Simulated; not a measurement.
# F6NaYHf2, Hartree-Fock: a self-consistent calculation at fixed positions

Program: an electronic-structure code (development build), plane waves with its own PAW datasets. The cell is a known structure type with other elements put in, at an estimated volume. It was generated, and needn't be a real material.

## Input

Lengths are in Å, energies in eV and positions fractional. Keys for the starting density, mixing and convergence are left out.

```yaml
crystal:
  lattice:
    - [0.0, 4.039906, 4.039906]
    - [4.039906, 0.0, 4.039906]
    - [4.039906, 4.039906, 0.0]
  atoms:
    - { symbol: F, position: [0.756, 0.244, 0.244] }
    - { symbol: F, position: [0.244, 0.756, 0.244] }
    - { symbol: F, position: [0.244, 0.756, 0.756] }
    - { symbol: F, position: [0.756, 0.244, 0.756] }
    - { symbol: F, position: [0.244, 0.244, 0.756] }
    - { symbol: F, position: [0.756, 0.756, 0.244] }
    - { symbol: Na, position: [0.5, 0.5, 0.5] }
    - { symbol: "Y", position: [0.0, 0.0, 0.0] }
    - { symbol: Hf, position: [0.25, 0.25, 0.25] }
    - { symbol: Hf, position: [0.75, 0.75, 0.75] }
kpoints:
  mp_grid: { grid: [2, 2, 2], shift: [0, 0, 0] }
magnetization:
  spin_polarized: false
scf:
  occupations: { method: gaussian, width: 0.1282 }
hamiltonian:
  pseudopotentials: { kind: paw }
  xc: hf
basis:
  ecutwfc: 420
```

## Result

The hybrid ran on the mesh above. Its free energy and density were then corrected to a 4×4×4 mesh, by adding the change that a PBE run showed between the two meshes.

- Free energy: -41266.9647 eV per cell, -4126.6965 eV per atom (its zero depends on the PAW datasets)
- Valence electrons: 114
- k-points at the start of the run: 3
- Spin: not polarised

Electrons near each atom are the smooth valence density's integral over a sphere (radii in Å: F 0.96, Na 1.40, Y 1.40, Hf 1.40). The spheres may overlap, only waves up to 11 Å⁻¹ are summed, and the values aren't ionic charges.

| Atom | Electrons |
|---|---|
| F 1 | 6.94 |
| F 2 | 6.94 |
| F 3 | 6.94 |
| F 4 | 6.94 |
| F 5 | 6.94 |
| F 6 | 6.94 |
| Na 7 | 9.09 |
| Y 8 | 10.04 |
| Hf 9 | 23.42 |
| Hf 10 | 23.42 |

Long-wave Fourier components of the smooth valence density, as its integral over the cell times exp(-iG·r), in electrons:

| h k l | d, Å | Re | Im |
|---|---|---|---|
| 0 0 1 | 4.665 | 1.32 | 0.00 |
| 0 1 0 | 4.665 | 1.32 | 0.00 |
| 1 0 0 | 4.665 | 1.32 | 0.00 |
| 1 1 1 | 4.665 | 1.32 | 0.00 |
| 0 1 1 | 4.040 | -13.4 | 0.00 |
| 1 0 1 | 4.040 | -13.4 | 0.00 |
| 1 1 0 | 4.040 | -13.4 | 0.00 |
| 0 1 -1 | 2.857 | 34.0 | 0.00 |
| 1 0 -1 | 2.857 | 34.0 | 0.00 |
| 1 1 2 | 2.857 | 34.0 | 0.00 |
| 1 2 1 | 2.857 | 34.0 | 0.00 |
| 1 -1 0 | 2.857 | 34.0 | 0.00 |
| 2 1 1 | 2.857 | 34.0 | 0.00 |
| 0 1 2 | 2.436 | -2.37 | 0.00 |

This state isn't known to be the ground state.
